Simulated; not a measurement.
# Y2O6V2, PBE +U: a self-consistent calculation at fixed positions

Program: an electronic-structure code (development build), plane waves with its own PAW datasets. The cell is a known structure type with other elements put in, at an estimated volume. It was generated, and needn't be a real material.

## Input

Lengths are in Å, energies in eV and positions fractional. Keys for the starting density, mixing and convergence are left out.

```yaml
crystal:
  lattice:
    - [0.0, 3.7467883, 3.7467883]
    - [3.7467883, 0.0, 3.7467883]
    - [3.7467883, 3.7467883, 0.0]
  atoms:
    - { symbol: "Y", position: [0.0, 0.0, 0.0] }
    - { symbol: O, position: [0.0, 0.0, 0.5] }
    - { symbol: O, position: [0.5, 0.5, 0.0] }
    - { symbol: O, position: [0.5, 0.0, 0.0] }
    - { symbol: O, position: [0.0, 0.5, 0.5] }
    - { symbol: O, position: [0.5, 0.0, 0.5] }
    - { symbol: O, position: [0.0, 0.5, 0.0] }
    - { symbol: "Y", position: [0.5, 0.5, 0.5] }
    - { symbol: V, position: [0.25, 0.25, 0.25], spin: 2.0 }
    - { symbol: V, position: [0.75, 0.75, 0.75], spin: -2.0 }
kpoints:
  mp_grid: { grid: [4, 4, 4], shift: [0.0, 0.0, 0.0] }
magnetization:
  spin_polarized: true
scf:
  occupations: { method: fermi_dirac }
hamiltonian:
  pseudopotentials: { kind: paw }
  xc: pbe
  hubbard: { projectors: atomic, sites: [{ species: V, l: d, u_eff: 2.87 }] }
basis:
  ecutwfc: 420
```

## Result

- Free energy: -16932.2860 eV per cell, -1693.2286 eV per atom (its zero depends on the PAW datasets)
- Energy extrapolated to zero smearing: -16932.2603 eV per cell
- Valence electrons: 84
- k-points at the start of the run: 36 (the crystal's symmetry wasn't imposed)
- Spin: collinear
- Total spin moment of the cell: about 0.0 μB

Electrons near each atom are the smooth valence density's integral over a sphere (radii in Å: Y 1.40, O 0.95, V 1.40). The spheres may overlap, only waves up to 11 Å⁻¹ are summed, and the values aren't ionic charges. The spin moments are the program's own, from other spheres that don't overlap.

| Atom | Electrons | Spin moment, μB |
|---|---|---|
| Y 1 | 8.70 | 0.00 |
| O 2 | 5.82 | 0.00 |
| O 3 | 5.82 | 0.00 |
| O 4 | 5.82 | 0.00 |
| O 5 | 5.82 | 0.00 |
| O 6 | 5.82 | 0.00 |
| O 7 | 5.82 | 0.00 |
| Y 8 | 8.70 | 0.00 |
| V 9 | 14.24 | 1.24 |
| V 10 | 14.24 | -1.24 |

Long-wave Fourier components of the smooth valence density, as the integral over the cell of the density times exp(-iG·r), in electrons:

| h k l | d, Å | Re | Im |
|---|---|---|---|
| 0 0 1 | 4.326 | 0.00 | 0.02 |
| 1 0 0 | 4.326 | 0.00 | -0.02 |
| 0 1 1 | 3.747 | -16.2 | 0.00 |
| 1 0 1 | 3.747 | -16.2 | 0.00 |
| 1 1 0 | 3.747 | -16.2 | 0.00 |
| 1 2 1 | 2.649 | 15.7 | 0.00 |
| 2 1 1 | 2.649 | 15.8 | 0.00 |
| 0 1 -1 | 2.649 | 15.8 | 0.00 |
| 1 0 -1 | 2.649 | 15.9 | 0.00 |
| 1 1 2 | 2.649 | 15.8 | 0.00 |
| 1 -1 0 | 2.649 | 15.8 | 0.00 |
| 0 1 2 | 2.259 | 0.00 | -0.06 |
| 0 2 1 | 2.259 | 0.00 | 0.05 |
| 1 0 2 | 2.259 | 0.00 | -0.11 |

This state isn't known to be the ground state.
